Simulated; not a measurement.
# Cu2GeCdSe4, PBE with spin-orbit coupling: a self-consistent calculation at fixed positions

Program: an electronic-structure code (development build), plane waves with its own PAW datasets. The cell is a known structure type with other elements put in, at an estimated volume. It was generated, and needn't be a real material.

## Input

Lengths are in Å, energies in eV and positions fractional. Keys for the starting density, mixing and convergence are left out.

```yaml
crystal:
  lattice:
    - [0.0, 5.795913, 0.0]
    - [5.795913, 0.0, 0.0]
    - [2.897957, 2.897957, -5.705428]
  atoms:
    - { symbol: Cu, position: [0.25, 0.75, 0.5] }
    - { symbol: Cu, position: [0.75, 0.25, 0.5] }
    - { symbol: Ge, position: [0.5, 0.5, 0.0] }
    - { symbol: Cd, position: [0.0, 0.0, 0.0] }
    - { symbol: Se, position: [0.3794, 0.3794, 0.7526] }
    - { symbol: Se, position: [0.6206, 0.132, 0.2474] }
    - { symbol: Se, position: [0.868, 0.868, 0.7526] }
    - { symbol: Se, position: [0.132, 0.6206, 0.2474] }
kpoints:
  mp_grid: { grid: [4, 4, 3], shift: [0.5, 0.5, 0.5] }
magnetization:
  noncollinear: true
  spin_orbit: true
scf:
  occupations: { method: fermi_dirac }
hamiltonian:
  pseudopotentials: { kind: paw_fr }
  xc: pbe
basis:
  ecutwfc: 420
```

## Result

- Free energy: -47682.5213 eV per cell, -5960.3152 eV per atom (its zero depends on the PAW datasets)
- Energy extrapolated to zero smearing: -47682.5090 eV per cell
- Valence electrons: 136
- k-points at the start of the run: 16
- Spin: spinor wavefunctions, with every site's spin moment under 0.01 μB

Electrons near each atom are the smooth valence density's integral over a sphere (radii in Å: Cu 1.40, Ge 1.40, Cd 1.40, Se 1.40). The spheres may overlap, only waves up to 11 Å⁻¹ are summed, and the values aren't ionic charges.

| Atom | Electrons |
|---|---|
| Cu 1 | 18.38 |
| Cu 2 | 18.38 |
| Ge 3 | 12.87 |
| Cd 4 | 18.89 |
| Se 5 | 15.07 |
| Se 6 | 15.07 |
| Se 7 | 15.07 |
| Se 8 | 15.07 |

Long-wave Fourier components of the smooth valence density, as its integral over the cell times exp(-iG·r), in electrons:

| h k l | d, Å | Re | Im |
|---|---|---|---|
| 0 0 1 | 5.705 | -4.19 | 0.00 |
| 0 1 0 | 5.168 | 3.78 | 0.00 |
| 0 1 1 | 5.168 | 3.78 | 0.00 |
| 1 0 0 | 5.168 | 3.78 | 0.00 |
| 1 0 1 | 5.168 | 3.78 | 0.00 |
| 1 1 1 | 4.098 | -5.75 | 0.00 |
| 1 -1 0 | 4.098 | -5.75 | 0.00 |
| 1 1 0 | 3.329 | 54.8 | 46.3 |
| 1 1 2 | 3.329 | 54.8 | -46.3 |
| 1 -1 1 | 3.329 | 54.8 | 46.3 |
| 1 -1 -1 | 3.329 | 54.8 | -46.3 |
| 0 1 -1 | 3.180 | 5.28 | 0.00 |
| 1 0 -1 | 3.180 | 5.28 | 0.00 |
| 0 1 2 | 3.180 | 5.28 | 0.00 |

This state isn't known to be the ground state.
